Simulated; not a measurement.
# TbS2Rb, PBE: a self-consistent calculation at fixed positions

Program: an electronic-structure code (development build), plane waves with its own PAW datasets. The cell is strained, with displaced atoms. It was generated, and needn't be a real material.

## Input

Lengths are in Å, energies in eV and positions fractional. Keys for the starting density, mixing and convergence are left out.

```yaml
crystal:
  lattice:
    - [2.066478, 3.578143, -0.003653]
    - [-2.071017, 3.580764, -0.004663]
    - [-2.067618, 1.185485, 7.748538]
  atoms:
    - { symbol: Tb, position: [0.514472, 0.971261, 0.506056] }
    - { symbol: S, position: [0.205184, 0.554817, 0.695703] }
    - { symbol: S, position: [0.778264, 0.468174, 0.321658] }
    - { symbol: Rb, position: [0.008831, 0.989162, 0.993162] }
kpoints:
  mp_grid: { grid: [5, 5, 3], shift: [0.0, 0.5, 0.0] }
magnetization:
  spin_polarized: false
scf:
  occupations: { method: fermi_dirac }
  lower_state_search: "off"
hamiltonian:
  pseudopotentials: { kind: paw }
  xc: pbe
basis:
  ecutwfc: 420
```

## Result

- Free energy: -15016.9821 eV per cell, -3754.2455 eV per atom (its zero depends on the PAW datasets)
- Energy extrapolated to zero smearing: -15016.5767 eV per cell
- Valence electrons: 40
- k-points at the start of the run: 38
- Spin: not polarised

Electrons near each atom are the smooth valence density's integral over a sphere (radii in Å: Tb 1.40, S 1.32, Rb 1.40). The spheres may overlap, only waves up to 11 Å⁻¹ are summed, and the values aren't ionic charges.

| Atom | Electrons |
|---|---|
| Tb 1 | 16.81 |
| S 2 | 5.34 |
| S 3 | 5.33 |
| Rb 4 | 7.47 |

Long-wave Fourier components of the smooth valence density, as its integral over the cell times exp(-iG·r), in electrons:

| h k l | d, Å | Re | Im |
|---|---|---|---|
| 0 0 1 | 7.750 | -13.7 | 1.22 |
| 0 0 2 | 3.875 | 13.6 | 0.01 |
| 0 1 1 | 3.542 | -6.96 | -1.41 |
| 1 1 0 | 3.539 | -7.57 | -1.10 |
| 1 0 0 | 3.538 | -6.27 | 0.98 |
| 0 1 0 | 3.427 | 11.0 | 3.10 |
| 1 0 -1 | 3.422 | 11.1 | -1.86 |
| 1 1 1 | 3.419 | 11.4 | 1.39 |
| 1 1 -1 | 3.051 | 21.0 | 1.55 |
| 0 1 2 | 3.049 | 20.6 | 0.99 |
| 1 0 1 | 3.047 | 20.4 | -1.58 |
| 0 1 -1 | 2.841 | -4.02 | -2.39 |
| 1 0 -2 | 2.838 | -4.77 | 0.06 |
| 1 1 2 | 2.833 | -4.04 | -0.21 |

This state isn't known to be the ground state.
